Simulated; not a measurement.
# PrO6Ba2Co, BLYP: a self-consistent calculation at fixed positions

Program: an electronic-structure code (development build), plane waves with its own PAW datasets. The cell is a known structure type with other elements put in, at an estimated volume. It was generated, and needn't be a real material.

## Input

Lengths are in Å, energies in eV and positions fractional. Keys for the starting density, mixing and convergence are left out.

```yaml
crystal:
  lattice:
    - [2.98514872, 3.0360766, 4.26328392]
    - [2.98831459, -3.01526178, 4.26328392]
    - [6.02257464, 0.0, 0.0]
  atoms:
    - { symbol: Pr, position: [0.5, 0.5, 0.0] }
    - { symbol: O, position: [0.207, 0.749, 0.296] }
    - { symbol: O, position: [0.793, 0.251, 0.704] }
    - { symbol: O, position: [0.803, 0.247, 0.236] }
    - { symbol: O, position: [0.197, 0.753, 0.764] }
    - { symbol: Ba, position: [0.752, 0.74, 0.258] }
    - { symbol: Ba, position: [0.248, 0.26, 0.742] }
    - { symbol: Co, position: [0.0, 0.0, 0.5] }
    - { symbol: O, position: [0.262, 0.188, 0.278] }
    - { symbol: O, position: [0.738, 0.812, 0.722] }
kpoints:
  mp_grid: { grid: [4, 4, 4], shift: [0.0, 0.0, 0.5] }
magnetization:
  spin_polarized: false
scf:
  occupations: { method: fermi_dirac }
  lower_state_search: "off"
hamiltonian:
  pseudopotentials: { kind: paw }
  xc: blyp
basis:
  ecutwfc: 420
```

## Result

- Free energy: -27450.6392 eV per cell, -2745.0639 eV per atom (its zero depends on the PAW datasets)
- Energy extrapolated to zero smearing: -27450.5140 eV per cell
- Valence electrons: 86
- k-points at the start of the run: 32
- Spin: not polarised

Electrons near each atom are the smooth valence density's integral over a sphere (radii in Å: Pr 1.40, O 0.95, Ba 1.40, Co 1.39). The spheres may overlap, only waves up to 11 Å⁻¹ are summed, and the values aren't ionic charges.

| Atom | Electrons |
|---|---|
| Pr 1 | 10.50 |
| O 2 | 5.59 |
| O 3 | 5.59 |
| O 4 | 5.59 |
| O 5 | 5.59 |
| Ba 6 | 7.37 |
| Ba 7 | 7.37 |
| Co 8 | 17.34 |
| O 9 | 5.59 |
| O 10 | 5.59 |

Long-wave Fourier components of the smooth valence density, as its integral over the cell times exp(-iG·r), in electrons:

| h k l | d, Å | Re | Im |
|---|---|---|---|
| 1 0 0 | 4.941 | 11.6 | 0.00 |
| 0 0 1 | 4.933 | -10.5 | 0.00 |
| 0 1 0 | 4.929 | 9.25 | 0.00 |
| 1 1 1 | 4.906 | -9.86 | 0.00 |
| 0 1 1 | 4.270 | -21.9 | 0.00 |
| 1 0 1 | 4.268 | -21.8 | 0.00 |
| 1 1 0 | 4.263 | 21.4 | 0.00 |
| 1 0 -1 | 3.026 | -16.5 | 0.00 |
| 1 -1 0 | 3.026 | 15.7 | 0.00 |
| 0 1 -1 | 3.020 | -16.8 | 0.00 |
| 2 1 1 | 3.013 | -16.9 | 0.00 |
| 1 1 2 | 3.011 | 16.3 | 0.00 |
| 1 2 1 | 3.008 | -16.8 | 0.00 |
| 1 -1 -1 | 2.581 | -3.80 | 0.00 |

This state isn't known to be the ground state.
